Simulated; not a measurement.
# Mn2Cr4S8, r2SCAN: a self-consistent calculation at fixed positions

Program: an electronic-structure code (development build), plane waves with its own PAW datasets. The cell is strained, with displaced atoms. It was generated, and needn't be a real material. It carries a charge of +2 e.

## Input

Lengths are in Å, energies in eV and positions fractional. Keys for the starting density, mixing and convergence are left out.

```yaml
crystal:
  lattice:
    - [-0.228706, 5.318819, 5.27909]
    - [5.020238, -0.019536, 5.06992]
    - [5.101962, 5.191373, -0.101261]
  atoms:
    - { symbol: Mn, position: [0.018179, 0.948936, 0.023832] }
    - { symbol: Mn, position: [0.258496, 0.225159, 0.278854] }
    - { symbol: Cr, position: [0.666125, 0.571953, 0.632632] }
    - { symbol: Cr, position: [0.137699, 0.606713, 0.661103] }
    - { symbol: Cr, position: [0.623858, 0.632661, 0.173347] }
    - { symbol: Cr, position: [0.613095, 0.157965, 0.620576] }
    - { symbol: S, position: [0.382064, 0.413126, 0.38563] }
    - { symbol: S, position: [0.448031, 0.845409, 0.816366] }
    - { symbol: S, position: [0.367099, 0.39029, 0.830611] }
    - { symbol: S, position: [0.884055, 0.435256, 0.854096] }
    - { symbol: S, position: [0.82594, 0.383683, 0.374631] }
    - { symbol: S, position: [0.817511, 0.882465, 0.853166] }
    - { symbol: S, position: [0.35967, 0.870684, 0.398278] }
    - { symbol: S, position: [0.861377, 0.886655, 0.451182] }
kpoints:
  mp_grid: { grid: [3, 3, 3], shift: [0.5, 0.0, 0.0] }
magnetization:
  spin_polarized: false
scf:
  occupations: { method: fermi_dirac }
  lower_state_search: "off"
hamiltonian:
  pseudopotentials: { kind: paw }
  xc: r2scan
total_charge: 2
basis:
  ecutwfc: 500
```

## Result

- Free energy: -28595.4633 eV per cell, -2042.5331 eV per atom (its zero depends on the PAW datasets)
- Energy extrapolated to zero smearing: -28595.0256 eV per cell
- Valence electrons: 132
- k-points at the start of the run: 14
- Spin: not polarised

Electrons near each atom are the smooth valence density's integral over a sphere (radii in Å: Mn 1.40, Cr 1.40, S 1.32). The spheres may overlap, only waves up to 11 Å⁻¹ are summed, and the values aren't ionic charges.

| Atom | Electrons |
|---|---|
| Mn 1 | 13.62 |
| Mn 2 | 14.13 |
| Cr 3 | 13.06 |
| Cr 4 | 13.44 |
| Cr 5 | 13.25 |
| Cr 6 | 13.47 |
| S 7 | 5.28 |
| S 8 | 5.15 |
| S 9 | 5.42 |
| S 10 | 5.25 |
| S 11 | 5.47 |
| S 12 | 5.27 |
| S 13 | 5.37 |
| S 14 | 5.21 |

Long-wave Fourier components of the smooth valence density, as the integral over the cell of the density times exp(-iG·r), in electrons:

| h k l | d, Å | Re | Im |
|---|---|---|---|
| 1 0 0 | 6.247 | -7.52 | 6.74 |
| 0 0 1 | 6.049 | -12.8 | 7.51 |
| 0 1 0 | 5.921 | -10.1 | 6.01 |
| 1 1 1 | 5.890 | -14.7 | -3.27 |
| 1 0 1 | 5.263 | 3.53 | -0.57 |
| 1 1 0 | 5.217 | -0.10 | 1.61 |
| 0 1 1 | 5.167 | 3.64 | 2.09 |
| 1 0 -1 | 3.785 | 25.0 | -3.16 |
| 2 1 1 | 3.741 | 24.4 | -3.92 |
| 1 -1 0 | 3.738 | 21.1 | -10.8 |
| 0 1 -1 | 3.670 | 21.0 | 15.2 |
| 1 1 2 | 3.638 | 25.6 | -0.62 |
| 1 2 1 | 3.567 | 22.9 | 2.93 |
| 2 0 1 | 3.225 | 28.3 | 14.1 |

This state isn't known to be the ground state. Spin polarisation was switched off, and a magnetic state may lie much lower.
